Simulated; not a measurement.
# NbCsTe3, a composed functional: a self-consistent calculation at fixed positions

Program: an electronic-structure code (development build), plane waves with its own PAW datasets. The cell is a known structure type with other elements put in, at an estimated volume. It was generated, and needn't be a real material.

## Input

Lengths are in Å, energies in eV and positions fractional. Keys for the starting density, mixing and convergence are left out.

```yaml
crystal:
  lattice:
    - [-3.615669, 0.0, 3.630266]
    - [0.0, -5.040485, 0.0]
    - [3.615669, 0.0, 3.630266]
  atoms:
    - { symbol: Nb, position: [0.0, 0.0, 0.0] }
    - { symbol: Cs, position: [0.517, 0.5, 0.517] }
    - { symbol: Te, position: [0.021, 0.5, 0.021] }
    - { symbol: Te, position: [0.031, 0.0, 0.539] }
    - { symbol: Te, position: [0.539, 0.0, 0.031] }
kpoints:
  mp_grid: { grid: [2, 2, 2], shift: [0, 0, 0] }
magnetization:
  spin_polarized: false
scf:
  occupations: { method: fermi_dirac }
hamiltonian:
  pseudopotentials: { kind: paw }
  xc:
    exchange: pbe
    correlation: pbe
    exx: { coeff: 0.378, omega: 0.206 }
basis:
  ecutwfc: 420
```

## Result

The hybrid ran on the mesh above. Its free energy and density were then corrected to a 4×4×4 mesh, by adding the change that a PBE run showed between the two meshes.

- Free energy: -31193.4022 eV per cell, -6238.6804 eV per atom (its zero depends on the PAW datasets)
- Valence electrons: 70
- k-points at the start of the run: 6
- Spin: not polarised

Electrons near each atom are the smooth valence density's integral over a sphere (radii in Å: Nb 1.40, Cs 1.40, Te 1.40). The spheres may overlap, only waves up to 11 Å⁻¹ are summed, and the values aren't ionic charges.

| Atom | Electrons |
|---|---|
| Nb 1 | 11.97 |
| Cs 2 | 6.75 |
| Te 3 | 14.40 |
| Te 4 | 14.45 |
| Te 5 | 14.45 |

Long-wave Fourier components of the smooth valence density, as its integral over the cell times exp(-iG·r), in electrons:

| h k l | d, Å | Re | Im |
|---|---|---|---|
| 1 0 0 | 5.124 | 17.3 | -0.40 |
| 0 0 1 | 5.124 | 17.3 | -0.40 |
| 0 1 0 | 5.040 | 17.2 | 0.00 |
| 1 0 1 | 3.630 | 2.96 | 5.65 |
| 1 0 -1 | 3.616 | 1.35 | 0.00 |
| 0 1 1 | 3.593 | 1.48 | 1.57 |
| 0 1 -1 | 3.593 | 1.48 | -1.57 |
| 1 1 0 | 3.593 | 1.48 | 1.57 |
| 1 -1 0 | 3.593 | 1.48 | 1.57 |
| 1 1 1 | 2.946 | -21.9 | 11.0 |
| 1 -1 1 | 2.946 | -21.9 | 11.0 |
| 1 1 -1 | 2.938 | -23.9 | 0.00 |
| 1 -1 -1 | 2.938 | -23.9 | 0.00 |
| 2 0 0 | 2.562 | 29.7 | -9.32 |

This state isn't known to be the ground state.
